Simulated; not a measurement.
# Pt2Zn3, PBE0: a self-consistent calculation at fixed positions

Program: an electronic-structure code (development build), plane waves with its own PAW datasets. The cell is a known structure type with other elements put in, at an estimated volume. It was generated, and needn't be a real material.

## Input

Lengths are in Å, energies in eV and positions fractional. Keys for the starting density, mixing and convergence are left out.

```yaml
crystal:
  lattice:
    - [4.093206, 0.0, 0.0]
    - [-2.046603, 3.544823, 0.0]
    - [0.0, 0.0, 5.014663]
  atoms:
    - { symbol: Pt, position: [0.3333, 0.6667, 0.16] }
    - { symbol: Pt, position: [0.6667, 0.3333, 0.84] }
    - { symbol: Zn, position: [0.0, 0.0, 0.0] }
    - { symbol: Zn, position: [0.3333, 0.6667, 0.633] }
    - { symbol: Zn, position: [0.6667, 0.3333, 0.367] }
kpoints:
  mp_grid: { grid: [3, 3, 2], shift: [0, 0, 0] }
magnetization:
  spin_polarized: false
scf:
  occupations: { method: fermi_dirac }
hamiltonian:
  pseudopotentials: { kind: paw }
  xc: pbe0
basis:
  ecutwfc: 420
```

## Result

The hybrid ran on the mesh above. Its free energy and density were then corrected to a 5×5×4 mesh, by adding the change that a PBE run showed between the two meshes.

- Free energy: -35003.5925 eV per cell, -7000.7185 eV per atom (its zero depends on the PAW datasets)
- Valence electrons: 72
- k-points at the start of the run: 8
- Spin: not polarised

Electrons near each atom are the smooth valence density's integral over a sphere (radii in Å: Pt 1.40, Zn 1.40). The spheres may overlap, only waves up to 11 Å⁻¹ are summed, and the values aren't ionic charges.

| Atom | Electrons |
|---|---|
| Pt 1 | 17.34 |
| Pt 2 | 17.34 |
| Zn 3 | 11.79 |
| Zn 4 | 11.63 |
| Zn 5 | 11.63 |

Long-wave Fourier components of the smooth valence density, as its integral over the cell times exp(-iG·r), in electrons:

| h k l | d, Å | Re | Im |
|---|---|---|---|
| 0 0 1 | 5.015 | 12.4 | 0.00 |
| 1 0 0 | 3.545 | -12.4 | 0.00 |
| 0 1 0 | 3.545 | -12.4 | 0.00 |
| 1 -1 0 | 3.545 | -12.4 | 0.00 |
| 0 1 1 | 2.895 | 13.0 | 0.00 |
| 0 1 -1 | 2.895 | 3.40 | 0.00 |
| 1 0 1 | 2.895 | 3.40 | 0.00 |
| 1 0 -1 | 2.895 | 13.0 | 0.00 |
| 1 -1 1 | 2.895 | 13.0 | 0.00 |
| 1 -1 -1 | 2.895 | 3.43 | 0.00 |
| 0 0 2 | 2.507 | -1.58 | 0.00 |
| 0 1 2 | 2.047 | 31.7 | 0.00 |
| 0 1 -2 | 2.047 | -11.6 | 0.00 |
| 1 0 2 | 2.047 | -11.6 | 0.00 |

This state isn't known to be the ground state.
